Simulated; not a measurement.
# Tm2Br6, PBE: a self-consistent calculation at fixed positions

Program: an electronic-structure code (development build), plane waves with its own PAW datasets. The cell is a known structure type with other elements put in, then strained and with its atoms displaced. It was generated, and needn't be a real material.

## Input

Lengths are in Å, energies in eV and positions fractional. Keys for the starting density, mixing and convergence are left out.

```yaml
crystal:
  lattice:
    - [3.99269, 6.906363, 0.003777]
    - [-3.981659, 6.899995, 0.004406]
    - [-0.000348, 0.002615, 4.418446]
  atoms:
    - { symbol: Tm, position: [0.283236, 0.404364, 0.240743] }
    - { symbol: Tm, position: [0.699506, 0.655769, 0.723355] }
    - { symbol: Br, position: [0.340813, 0.925841, 0.198293] }
    - { symbol: Br, position: [0.104794, 0.268085, 0.717676] }
    - { symbol: Br, position: [0.70926, 0.385923, 0.221711] }
    - { symbol: Br, position: [0.615569, 0.121324, 0.732757] }
    - { symbol: Br, position: [0.925891, 0.710402, 0.248058] }
    - { symbol: Br, position: [0.296803, 0.605767, 0.683715] }
kpoints:
  mp_grid: { grid: [3, 3, 4], shift: [0.0, 0.0, 0.5] }
magnetization:
  spin_polarized: false
scf:
  occupations: { method: fermi_dirac }
  lower_state_search: "off"
hamiltonian:
  pseudopotentials: { kind: paw }
  xc: pbe
basis:
  ecutwfc: 420
```

## Result

- Free energy: -42532.9190 eV per cell, -5316.6149 eV per atom (its zero depends on the PAW datasets)
- Energy extrapolated to zero smearing: -42532.4053 eV per cell
- Valence electrons: 88
- k-points at the start of the run: 18
- Spin: not polarised

Electrons near each atom are the smooth valence density's integral over a sphere (radii in Å: Tm 1.40, Br 1.40). The spheres may overlap, only waves up to 11 Å⁻¹ are summed, and the values aren't ionic charges.

| Atom | Electrons |
|---|---|
| Tm 1 | 20.75 |
| Tm 2 | 20.58 |
| Br 3 | 5.96 |
| Br 4 | 6.05 |
| Br 5 | 6.04 |
| Br 6 | 5.98 |
| Br 7 | 6.14 |
| Br 8 | 6.16 |

Long-wave Fourier components of the smooth valence density, as its integral over the cell times exp(-iG·r), in electrons:

| h k l | d, Å | Re | Im |
|---|---|---|---|
| 1 0 0 | 6.910 | -11.7 | -2.56 |
| 1 1 0 | 6.903 | -20.0 | 3.14 |
| 0 1 0 | 6.901 | -30.4 | 3.60 |
| 0 0 1 | 4.418 | -3.01 | -0.47 |
| 2 1 0 | 3.989 | 23.3 | -2.52 |
| 1 -1 0 | 3.987 | 21.9 | 4.85 |
| 1 2 0 | 3.983 | 23.6 | -12.2 |
| 1 1 1 | 3.723 | 24.5 | -3.42 |
| 1 0 1 | 3.723 | -27.7 | -5.53 |
| 0 1 1 | 3.722 | -14.2 | 2.22 |
| 1 0 -1 | 3.722 | 27.7 | 0.86 |
| 0 1 -1 | 3.720 | 19.2 | -7.60 |
| 1 1 -1 | 3.719 | -22.3 | 4.98 |
| 2 0 0 | 3.455 | -33.0 | -3.81 |

This state isn't known to be the ground state.
